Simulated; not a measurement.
# SnS2, PBE with spin-orbit coupling: a self-consistent calculation at fixed positions

Program: an electronic-structure code (development build), plane waves with its own PAW datasets. The cell matches entry 9009120 of the Crystallography Open Database, at 1.012 times its volume per atom.

## Input

Lengths are in Å, energies in eV and positions fractional. Keys for the starting density, mixing and convergence are left out.

```yaml
crystal:
  lattice:
    - [3.65305329, 0.0, 0.0]
    - [-1.82652665, 3.16364052, 0.0]
    - [0.0, 0.0, 5.89066137]
  atoms:
    - { symbol: Sn, position: [0.0, 0.0, 0.0] }
    - { symbol: S, position: [0.33333, 0.66667, 0.25] }
    - { symbol: S, position: [0.66667, 0.33333, 0.75] }
kpoints:
  mp_grid: { grid: [6, 6, 3], shift: [0.0, 0.0, 0.0] }
magnetization:
  noncollinear: true
  spin_orbit: true
scf:
  occupations: { method: gaussian, width: 0.033 }
hamiltonian:
  pseudopotentials: { kind: paw_fr }
  xc: pbe
basis:
  ecutwfc: 420
```

## Result

- Free energy: -7831.5571 eV per cell, -2610.5190 eV per atom (its zero depends on the PAW datasets)
- Energy extrapolated to zero smearing: -7831.5571 eV per cell
- Valence electrons: 26
- k-points at the start of the run: 17
- Spin: spinor wavefunctions, with every site's spin moment under 0.01 μB

Electrons near each atom are the smooth valence density's integral over a sphere (radii in Å: Sn 1.40, S 1.32). The spheres may overlap, only waves up to 11 Å⁻¹ are summed, and the values aren't ionic charges.

| Atom | Electrons |
|---|---|
| Sn 1 | 12.27 |
| S 2 | 5.31 |
| S 3 | 5.31 |

Long-wave Fourier components of the smooth valence density, as its integral over the cell times exp(-iG·r), in electrons:

| h k l | d, Å | Re | Im |
|---|---|---|---|
| 0 0 1 | 5.891 | 11.7 | 0.00 |
| 1 0 0 | 3.164 | 5.57 | 0.00 |
| 0 1 0 | 3.164 | 5.57 | 0.00 |
| 1 -1 0 | 3.164 | 5.57 | 0.00 |
| 0 0 2 | 2.945 | 2.98 | 0.00 |
| 1 0 1 | 2.787 | 3.56 | 0.00 |
| 1 0 -1 | 2.787 | 11.5 | 0.00 |
| 0 1 1 | 2.787 | 11.5 | 0.00 |
| 0 1 -1 | 2.787 | 3.56 | 0.00 |
| 1 -1 1 | 2.787 | 11.5 | 0.00 |
| 1 -1 -1 | 2.787 | 3.56 | 0.00 |
| 0 1 2 | 2.156 | 7.00 | 0.00 |
| 0 1 -2 | 2.156 | 6.75 | 0.00 |
| 1 0 2 | 2.156 | 6.75 | 0.00 |

This state isn't known to be the ground state.
